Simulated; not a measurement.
# GdBe2O4I, r2SCAN +U: a self-consistent calculation at fixed positions

Program: an electronic-structure code (development build), plane waves with its own PAW datasets. The cell is a known structure type with other elements put in, at an estimated volume. It was generated, and needn't be a real material.

## Input

Lengths are in Å, energies in eV and positions fractional. Keys for the starting density, mixing and convergence are left out.

```yaml
crystal:
  lattice:
    - [3.54481, 0.0, 0.0]
    - [0.0, 3.54481, 0.0]
    - [0.0, 0.0, 8.648696]
  atoms:
    - { symbol: Gd, position: [0.0, 0.0, 0.0] }
    - { symbol: Be, position: [0.5, 0.5, 0.7396] }
    - { symbol: Be, position: [0.5, 0.5, 0.2604] }
    - { symbol: O, position: [0.5, 0.0, 0.856] }
    - { symbol: O, position: [0.0, 0.5, 0.856] }
    - { symbol: O, position: [0.5, 0.0, 0.144] }
    - { symbol: O, position: [0.0, 0.5, 0.144] }
    - { symbol: I, position: [0.0, 0.0, 0.5] }
kpoints:
  mp_grid: { grid: [5, 5, 2], shift: [0.5, 0.5, 0.5] }
magnetization:
  spin_polarized: false
scf:
  occupations: { method: fermi_dirac }
hamiltonian:
  pseudopotentials: { kind: paw }
  xc: r2scan
  hubbard:
    projectors: atomic
    sites: [{ species: Gd, l: f, u: 5.29, j: 0.58 }]
basis:
  ecutwfc: 500
```

## Result

- Free energy: -19326.0885 eV per cell, -2415.7611 eV per atom (its zero depends on the PAW datasets)
- Energy extrapolated to zero smearing: -19326.0169 eV per cell
- Valence electrons: 63
- k-points at the start of the run: 25 (the crystal's symmetry wasn't imposed)
- Spin: not polarised

Electrons near each atom are the smooth valence density's integral over a sphere (radii in Å: Gd 1.40, Be 1.31, O 0.95, I 1.40). The spheres may overlap, only waves up to 11 Å⁻¹ are summed, and the values aren't ionic charges.

| Atom | Electrons |
|---|---|
| Gd 1 | 16.35 |
| Be 2 | 1.41 |
| Be 3 | 1.41 |
| O 4 | 5.69 |
| O 5 | 5.69 |
| O 6 | 5.69 |
| O 7 | 5.69 |
| I 8 | 15.10 |

Eigenvalues of the Hubbard occupation matrices (for one spin):

- Gd 1 4f: 0.03 0.03 0.04 0.42 0.99 1.00 1.00

Long-wave Fourier components of the smooth valence density, as its integral over the cell times exp(-iG·r), in electrons:

| h k l | d, Å | Re | Im |
|---|---|---|---|
| 0 0 1 | 8.649 | 15.0 | 0.00 |
| 0 0 2 | 4.324 | 19.4 | 0.00 |
| 0 1 0 | 3.545 | 22.3 | 0.00 |
| 1 0 0 | 3.545 | 22.3 | 0.00 |
| 0 1 1 | 3.280 | 0.26 | 0.00 |
| 0 1 -1 | 3.280 | 0.26 | 0.00 |
| 1 0 1 | 3.280 | 0.26 | 0.00 |
| 1 0 -1 | 3.280 | 0.26 | 0.00 |
| 0 0 3 | 2.883 | -15.9 | 0.00 |
| 0 1 2 | 2.741 | 19.4 | 0.00 |
| 0 1 -2 | 2.741 | 19.4 | 0.00 |
| 1 0 2 | 2.741 | 19.4 | 0.00 |
| 1 0 -2 | 2.741 | 19.4 | 0.00 |
| 1 1 0 | 2.507 | 1.61 | 0.00 |

This state isn't known to be the ground state.
